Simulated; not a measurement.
# La4As4Te3Se, a composed functional: a self-consistent calculation at fixed positions

Program: an electronic-structure code (development build), plane waves with its own PAW datasets. The cell is a crystal's, with a point defect. It was generated, and needn't be a real material.

## Input

Lengths are in Å, energies in eV and positions fractional. Keys for the starting density, mixing and convergence are left out.

```yaml
crystal:
  lattice:
    - [7.94159, 0.044461, -0.018328]
    - [0.023674, 4.153489, -0.005691]
    - [-0.024089, -0.014049, 10.409188]
  atoms:
    - { symbol: La, position: [0.174201, 0.262869, 0.334875] }
    - { symbol: La, position: [0.258225, 0.768817, 0.863481] }
    - { symbol: La, position: [0.6836, 0.303492, 0.141903] }
    - { symbol: La, position: [0.736514, 0.772672, 0.677739] }
    - { symbol: As, position: [0.101334, 0.219049, 0.058845] }
    - { symbol: As, position: [0.376949, 0.732058, 0.49611] }
    - { symbol: As, position: [0.588715, 0.220454, 0.436408] }
    - { symbol: As, position: [0.905792, 0.772584, 0.995734] }
    - { symbol: Te, position: [0.075598, 0.201889, 0.667198] }
    - { symbol: Te, position: [0.381884, 0.688495, 0.179742] }
    - { symbol: Te, position: [0.614908, 0.264603, 0.837875] }
    - { symbol: Se, position: [0.902743, 0.742072, 0.32658] }
kpoints:
  mp_grid: { grid: [3, 4, 2], shift: [0.0, 0.5, 0.0] }
magnetization:
  spin_polarized: false
scf:
  occupations: { method: fermi_dirac, width: 0.1403 }
  lower_state_search: "off"
hamiltonian:
  pseudopotentials: { kind: paw }
  xc: { exchange: rpw86, correlation: none }
basis:
  ecutwfc: 420
```

## Result

- Free energy: -70598.0358 eV per cell, -5883.1696 eV per atom (its zero depends on the PAW datasets)
- Energy extrapolated to zero smearing: -70597.9809 eV per cell
- Valence electrons: 168
- k-points at the start of the run: 12
- Spin: not polarised

Electrons near each atom are the smooth valence density's integral over a sphere (radii in Å: La 1.40, As 1.40, Te 1.40, Se 1.40). The spheres may overlap, only waves up to 11 Å⁻¹ are summed, and the values aren't ionic charges.

| Atom | Electrons |
|---|---|
| La 1 | 8.28 |
| La 2 | 8.17 |
| La 3 | 8.23 |
| La 4 | 8.26 |
| As 5 | 14.10 |
| As 6 | 13.94 |
| As 7 | 13.89 |
| As 8 | 14.06 |
| Te 9 | 14.23 |
| Te 10 | 14.37 |
| Te 11 | 14.41 |
| Se 12 | 15.06 |

Long-wave Fourier components of the smooth valence density, as its integral over the cell times exp(-iG·r), in electrons:

| h k l | d, Å | Re | Im |
|---|---|---|---|
| 0 0 1 | 10.409 | 3.17 | -11.9 |
| 1 0 0 | 7.941 | 3.88 | -0.97 |
| 1 0 -1 | 6.328 | 21.6 | 2.45 |
| 1 0 1 | 6.300 | 10.4 | 2.56 |
| 0 0 2 | 5.205 | 4.53 | 4.28 |
| 1 0 -2 | 4.362 | 11.0 | 6.27 |
| 1 0 2 | 4.344 | -12.9 | -14.2 |
| 0 1 0 | 4.153 | 1.24 | 1.21 |
| 2 0 0 | 3.971 | 8.07 | -6.10 |
| 0 1 -1 | 3.861 | -14.5 | -9.31 |
| 0 1 1 | 3.854 | 11.3 | 6.81 |
| 2 0 -1 | 3.716 | -26.6 | 1.06 |
| 2 0 1 | 3.704 | 19.8 | -7.14 |
| 1 1 0 | 3.697 | 12.1 | 2.86 |

This state isn't known to be the ground state.
